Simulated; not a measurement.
# NaF6P, r2SCAN: a self-consistent calculation at fixed positions

Program: an electronic-structure code (development build), plane waves with its own PAW datasets. The cell is disordered. It was generated, and needn't be a real material.

## Input

Lengths are in Å, energies in eV and positions fractional. Keys for the starting density, mixing and convergence are left out.

```yaml
crystal:
  lattice:
    - [5.535582, -0.243956, -1.499474]
    - [1.020916, 4.024929, 0.054776]
    - [1.189995, 0.623736, 5.249915]
  atoms:
    - { symbol: Na, position: [0.88998, 0.990399, 0.654883] }
    - { symbol: F, position: [0.202334, 0.677277, 0.106148] }
    - { symbol: F, position: [0.419501, 0.288125, 0.791884] }
    - { symbol: F, position: [0.680145, 0.477298, 0.954318] }
    - { symbol: F, position: [0.414994, 0.83432, 0.691251] }
    - { symbol: F, position: [0.004598, 0.209936, 0.121464] }
    - { symbol: F, position: [0.195866, 0.450161, 0.470963] }
    - { symbol: P, position: [0.433378, 0.061229, 0.241946] }
kpoints:
  mp_grid: { grid: [3, 5, 4], shift: [0.5, 0.5, 0.5] }
magnetization:
  spin_polarized: false
scf:
  occupations: { method: fermi_dirac, width: 0.0401 }
  lower_state_search: "off"
hamiltonian:
  pseudopotentials: { kind: paw }
  xc: r2scan
total_charge: -1
basis:
  ecutwfc: 500
```

## Result

- Free energy: -7091.9203 eV per cell, -886.4900 eV per atom (its zero depends on the PAW datasets)
- Energy extrapolated to zero smearing: -7091.8967 eV per cell
- Valence electrons: 57
- k-points at the start of the run: 30
- Spin: not polarised

Electrons near each atom are the smooth valence density's integral over a sphere (radii in Å: Na 1.40, F 0.96, P 1.39). The spheres may overlap, only waves up to 11 Å⁻¹ are summed, and the values aren't ionic charges.

| Atom | Electrons |
|---|---|
| Na 1 | 8.06 |
| F 2 | 6.56 |
| F 3 | 6.52 |
| F 4 | 6.57 |
| F 5 | 6.56 |
| F 6 | 6.56 |
| F 7 | 6.59 |
| P 8 | 3.43 |

Long-wave Fourier components of the smooth valence density, as its integral over the cell times exp(-iG·r), in electrons:

| h k l | d, Å | Re | Im |
|---|---|---|---|
| 1 0 0 | 5.613 | -0.44 | -9.76 |
| 0 0 1 | 5.314 | 4.96 | 7.74 |
| 1 0 -1 | 4.030 | 4.02 | 14.0 |
| 0 1 0 | 4.000 | -1.97 | -4.29 |
| 1 0 1 | 3.708 | -6.52 | -5.75 |
| 1 1 0 | 3.626 | 6.82 | 2.51 |
| 0 1 1 | 3.537 | -7.51 | 2.74 |
| 1 1 1 | 3.177 | 4.16 | -6.56 |
| 1 -1 0 | 2.982 | 0.74 | 7.96 |
| 0 1 -1 | 2.938 | -5.08 | -7.77 |
| 1 1 -1 | 2.842 | 9.73 | -10.6 |
| 1 -1 -1 | 2.837 | -5.45 | -17.0 |
| 2 0 0 | 2.807 | 0.86 | 5.48 |
| 0 0 2 | 2.657 | -1.04 | -12.3 |

This state isn't known to be the ground state.
